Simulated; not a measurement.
# Br4N4Hf4, PBE: a self-consistent calculation at fixed positions

Program: an electronic-structure code (development build), plane waves with its own PAW datasets. The cell is a slab in vacuum. It was generated, and needn't be a real material.

## Input

Lengths are in Å, energies in eV and positions fractional. Keys for the starting density, mixing and convergence are left out.

```yaml
crystal:
  lattice:
    - [4.15969, 0.0, 0.0]
    - [0.00056, 3.600933, 0.0]
    - [0.0, 0.0, 29.95397768]
  atoms:
    - { symbol: Br, position: [0.262453, 0.239687, 0.45280753] }
    - { symbol: Br, position: [0.247121, 0.232548, 0.74401254] }
    - { symbol: Br, position: [0.752168, 0.758979, 0.25598746] }
    - { symbol: Br, position: [0.740814, 0.752737, 0.54902811] }
    - { symbol: "N", position: [0.245395, 0.263614, 0.34214663] }
    - { symbol: "N", position: [0.243357, 0.250801, 0.63343815] }
    - { symbol: "N", position: [0.744968, 0.741749, 0.3658231] }
    - { symbol: "N", position: [0.748812, 0.747009, 0.65781098] }
    - { symbol: Hf, position: [0.249341, 0.766261, 0.38084386] }
    - { symbol: Hf, position: [0.248988, 0.755799, 0.67724957] }
    - { symbol: Hf, position: [0.742377, 0.253917, 0.32431878] }
    - { symbol: Hf, position: [0.729559, 0.256847, 0.61706099] }
kpoints:
  mp_grid: { grid: [4, 5, 1], shift: [0.0, 0.5, 0.0] }
magnetization:
  spin_polarized: false
scf:
  occupations: { method: fermi_dirac }
hamiltonian:
  pseudopotentials: { kind: paw }
  xc: pbe
basis:
  ecutwfc: 420
efield:
  axis: 3
  dipole_correction: true
```

## Result

- Free energy: -75573.7569 eV per cell, -6297.8131 eV per atom (its zero depends on the PAW datasets)
- Energy extrapolated to zero smearing: -75573.7569 eV per cell
- Valence electrons: 152
- k-points at the start of the run: 11
- Spin: not polarised

Electrons near each atom are the smooth valence density's integral over a sphere (radii in Å: Br 1.40, N 1.02, Hf 1.40). The spheres may overlap, only waves up to 11 Å⁻¹ are summed, and the values aren't ionic charges.

| Atom | Electrons |
|---|---|
| Br 1 | 6.09 |
| Br 2 | 6.15 |
| Br 3 | 6.13 |
| Br 4 | 6.14 |
| N 5 | 5.06 |
| N 6 | 5.00 |
| N 7 | 5.03 |
| N 8 | 5.02 |
| Hf 9 | 24.22 |
| Hf 10 | 24.12 |
| Hf 11 | 24.17 |
| Hf 12 | 24.20 |

Long-wave Fourier components of the smooth valence density, as the integral over the cell of the density times exp(-iG·r), in electrons:

| h k l | d, Å | Re | Im |
|---|---|---|---|
| 0 0 1 | 29.954 | -87.1 | -0.07 |
| 0 0 2 | 14.977 | -33.6 | 0.21 |
| 0 0 3 | 9.985 | 89.9 | 0.08 |
| 0 0 4 | 7.489 | -59.7 | -1.15 |
| 0 0 5 | 5.991 | 4.25 | 2.12 |
| 0 0 6 | 4.992 | 28.6 | -1.47 |
| 0 0 7 | 4.279 | -30.7 | -1.09 |
| 1 0 0 | 4.160 | -3.73 | -0.17 |
| 1 0 1 | 4.120 | 17.1 | -0.89 |
| 1 0 -1 | 4.120 | -11.6 | 0.47 |
| 1 0 2 | 4.008 | 11.0 | 2.32 |
| 1 0 -2 | 4.008 | -11.8 | -0.81 |
| 1 0 3 | 3.840 | -51.3 | -2.57 |
| 1 0 -3 | 3.840 | 47.7 | 1.61 |

This state isn't known to be the ground state.
